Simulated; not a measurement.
# K2Cu2As2, r2SCAN: a self-consistent calculation at fixed positions

Program: an electronic-structure code (development build), plane waves with its own PAW datasets. The cell is a known structure type with other elements put in, then strained and with its atoms displaced. It was generated, and needn't be a real material.

## Input

Lengths are in Å, energies in eV and positions fractional. Keys for the starting density, mixing and convergence are left out.

```yaml
crystal:
  lattice:
    - [4.214497, 0.00357, -0.011997]
    - [-2.104157, 3.652254, 0.012869]
    - [-0.029026, 0.019195, 10.201637]
  atoms:
    - { symbol: K, position: [0.0024, 0.985884, 0.00265] }
    - { symbol: K, position: [0.012937, 0.011725, 0.501484] }
    - { symbol: Cu, position: [0.346075, 0.684859, 0.75211] }
    - { symbol: Cu, position: [0.663859, 0.310497, 0.243387] }
    - { symbol: As, position: [0.339318, 0.662094, 0.256326] }
    - { symbol: As, position: [0.650666, 0.298405, 0.752026] }
kpoints:
  mp_grid: { grid: [5, 5, 2], shift: [0.5, 0.5, 0.5] }
magnetization:
  spin_polarized: false
scf:
  occupations: { method: fermi_dirac }
  lower_state_search: "off"
hamiltonian:
  pseudopotentials: { kind: paw }
  xc: r2scan
basis:
  ecutwfc: 500
```

## Result

- Free energy: -26078.1919 eV per cell, -4346.3653 eV per atom (its zero depends on the PAW datasets)
- Energy extrapolated to zero smearing: -26078.1139 eV per cell
- Valence electrons: 86
- k-points at the start of the run: 25
- Spin: not polarised

Electrons near each atom are the smooth valence density's integral over a sphere (radii in Å: K 1.40, Cu 1.40, As 1.40). The spheres may overlap, only waves up to 11 Å⁻¹ are summed, and the values aren't ionic charges.

| Atom | Electrons |
|---|---|
| K 1 | 7.79 |
| K 2 | 7.80 |
| Cu 3 | 18.53 |
| Cu 4 | 18.48 |
| As 5 | 14.08 |
| As 6 | 14.12 |

Long-wave Fourier components of the smooth valence density, as its integral over the cell times exp(-iG·r), in electrons:

| h k l | d, Å | Re | Im |
|---|---|---|---|
| 0 0 1 | 10.201 | 0.62 | -0.04 |
| 0 0 2 | 5.101 | -46.0 | 0.02 |
| 0 1 0 | 3.654 | -9.62 | -1.24 |
| 1 0 0 | 3.654 | -17.9 | -0.43 |
| 1 -1 0 | 3.648 | -17.9 | 1.26 |
| 0 1 1 | 3.444 | -8.72 | 2.03 |
| 1 0 -1 | 3.443 | -7.92 | 2.68 |
| 1 -1 -1 | 3.443 | 6.24 | -0.76 |
| 1 0 1 | 3.436 | 7.37 | -0.20 |
| 0 1 -1 | 3.436 | 8.45 | -2.02 |
| 1 -1 1 | 3.428 | -7.08 | -2.00 |
| 0 0 3 | 3.401 | -1.65 | -0.30 |
| 1 -1 -2 | 2.977 | 38.6 | -2.04 |
| 0 1 2 | 2.976 | 27.4 | 0.78 |

This state isn't known to be the ground state.
